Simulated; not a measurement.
# O4Be2In2, PBE: a self-consistent calculation at fixed positions

Program: an electronic-structure code (development build), plane waves with its own PAW datasets. The cell is a known structure type with other elements put in, at an estimated volume. It was generated, and needn't be a real material.

## Input

Lengths are in Å, energies in eV and positions fractional. Keys for the starting density, mixing and convergence are left out.

```yaml
crystal:
  lattice:
    - [1.58183, 2.739808, 0.0]
    - [-1.58183, 2.739808, 0.0]
    - [0.0, 0.0, 11.881725]
  atoms:
    - { symbol: O, position: [0.3333, 0.3334, 0.0841] }
    - { symbol: O, position: [0.6666, 0.6667, 0.5841] }
    - { symbol: O, position: [0.3333, 0.3334, 0.4159] }
    - { symbol: O, position: [0.6667, 0.6667, 0.9159] }
    - { symbol: Be, position: [0.3333, 0.3334, 0.25] }
    - { symbol: Be, position: [0.6666, 0.6667, 0.75] }
    - { symbol: In, position: [0.0, 0.0, 0.0] }
    - { symbol: In, position: [0.0, 0.0, 0.5] }
kpoints:
  mp_grid: { grid: [7, 7, 2], shift: [0.0, 0.0, 0.5] }
magnetization:
  spin_polarized: false
scf:
  occupations: { method: fermi_dirac }
  lower_state_search: "off"
hamiltonian:
  pseudopotentials: { kind: paw }
  xc: pbe
basis:
  ecutwfc: 420
```

## Result

- Free energy: -13647.3378 eV per cell, -1705.9172 eV per atom (its zero depends on the PAW datasets)
- Energy extrapolated to zero smearing: -13647.2897 eV per cell
- Valence electrons: 54
- k-points at the start of the run: 49
- Spin: not polarised

Electrons near each atom are the smooth valence density's integral over a sphere (radii in Å: O 0.95, Be 1.31, In 1.40). The spheres may overlap, only waves up to 11 Å⁻¹ are summed, and the values aren't ionic charges.

| Atom | Electrons |
|---|---|
| O 1 | 5.76 |
| O 2 | 5.76 |
| O 3 | 5.76 |
| O 4 | 5.76 |
| Be 5 | 1.39 |
| Be 6 | 1.39 |
| In 7 | 12.08 |
| In 8 | 12.08 |

Long-wave Fourier components of the smooth valence density, as its integral over the cell times exp(-iG·r), in electrons:

| h k l | d, Å | Re | Im |
|---|---|---|---|
| 0 0 2 | 5.941 | 30.3 | 0.00 |
| 0 0 4 | 2.970 | 6.36 | 0.00 |
| 0 1 0 | 2.740 | 5.15 | 0.00 |
| 1 0 0 | 2.740 | 5.16 | 0.00 |
| 1 1 0 | 2.740 | 5.16 | 0.00 |
| 0 1 1 | 2.670 | -7.69 | 0.00 |
| 0 1 -1 | 2.670 | 7.69 | 0.00 |
| 1 0 1 | 2.670 | -7.68 | 0.00 |
| 1 0 -1 | 2.670 | 7.69 | 0.00 |
| 1 1 1 | 2.670 | 7.68 | 0.00 |
| 1 1 -1 | 2.670 | -7.69 | 0.00 |
| 0 1 2 | 2.488 | 9.01 | 0.00 |
| 0 1 -2 | 2.488 | 9.01 | 0.00 |
| 1 0 2 | 2.488 | 9.01 | 0.00 |

This state isn't known to be the ground state.
